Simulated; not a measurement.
# Tb3NTa, r2SCAN: a self-consistent calculation at fixed positions

Program: an electronic-structure code (development build), plane waves with its own PAW datasets. The cell is a known structure type with other elements put in, at an estimated volume. It was generated, and needn't be a real material.

## Input

Lengths are in Å, energies in eV and positions fractional. Keys for the starting density, mixing and convergence are left out.

```yaml
crystal:
  lattice:
    - [4.867459, 0.0, 0.0]
    - [0.0, 4.867459, 0.0]
    - [0.0, 0.0, 4.867459]
  atoms:
    - { symbol: Tb, position: [0.5, 0.5, 0.0] }
    - { symbol: Tb, position: [0.0, 0.5, 0.5] }
    - { symbol: Tb, position: [0.5, 0.0, 0.5] }
    - { symbol: "N", position: [0.5, 0.5, 0.5] }
    - { symbol: Ta, position: [0.0, 0.0, 0.0] }
kpoints:
  mp_grid: { grid: [4, 4, 4], shift: [0.5, 0.5, 0.5] }
magnetization:
  spin_polarized: false
scf:
  occupations: { method: fermi_dirac, width: 0.1434 }
  lower_state_search: standard
hamiltonian:
  pseudopotentials: { kind: paw }
  xc: r2scan
basis:
  ecutwfc: 500
```

## Result

- Free energy: -40184.4782 eV per cell, -8036.8956 eV per atom (its zero depends on the PAW datasets)
- Energy extrapolated to zero smearing: -40184.1318 eV per cell
- Valence electrons: 75
- k-points at the start of the run: 32 (the crystal's symmetry wasn't imposed)
- Spin: not polarised

Electrons near each atom are the smooth valence density's integral over a sphere (radii in Å: Tb 1.40, N 1.02, Ta 1.40). The spheres may overlap, only waves up to 11 Å⁻¹ are summed, and the values aren't ionic charges.

| Atom | Electrons |
|---|---|
| Tb 1 | 16.87 |
| Tb 2 | 16.87 |
| Tb 3 | 16.87 |
| N 4 | 4.87 |
| Ta 5 | 10.89 |

Long-wave Fourier components of the smooth valence density, as its integral over the cell times exp(-iG·r), in electrons:

| h k l | d, Å | Re | Im |
|---|---|---|---|
| 0 0 1 | 4.867 | -9.89 | 0.00 |
| 0 1 0 | 4.867 | -9.89 | 0.00 |
| 1 0 0 | 4.867 | -9.89 | 0.00 |
| 0 1 1 | 3.442 | -1.37 | 0.00 |
| 0 1 -1 | 3.442 | -1.39 | 0.00 |
| 1 0 1 | 3.442 | -1.37 | 0.00 |
| 1 0 -1 | 3.442 | -1.39 | 0.00 |
| 1 1 0 | 3.442 | -1.37 | 0.00 |
| 1 -1 0 | 3.442 | -1.39 | 0.00 |
| 1 1 1 | 2.810 | 35.5 | 0.00 |
| 1 1 -1 | 2.810 | 35.5 | 0.00 |
| 1 -1 1 | 2.810 | 35.5 | 0.00 |
| 1 -1 -1 | 2.810 | 35.5 | 0.00 |
| 0 0 2 | 2.434 | 36.7 | 0.00 |

This state isn't known to be the ground state.
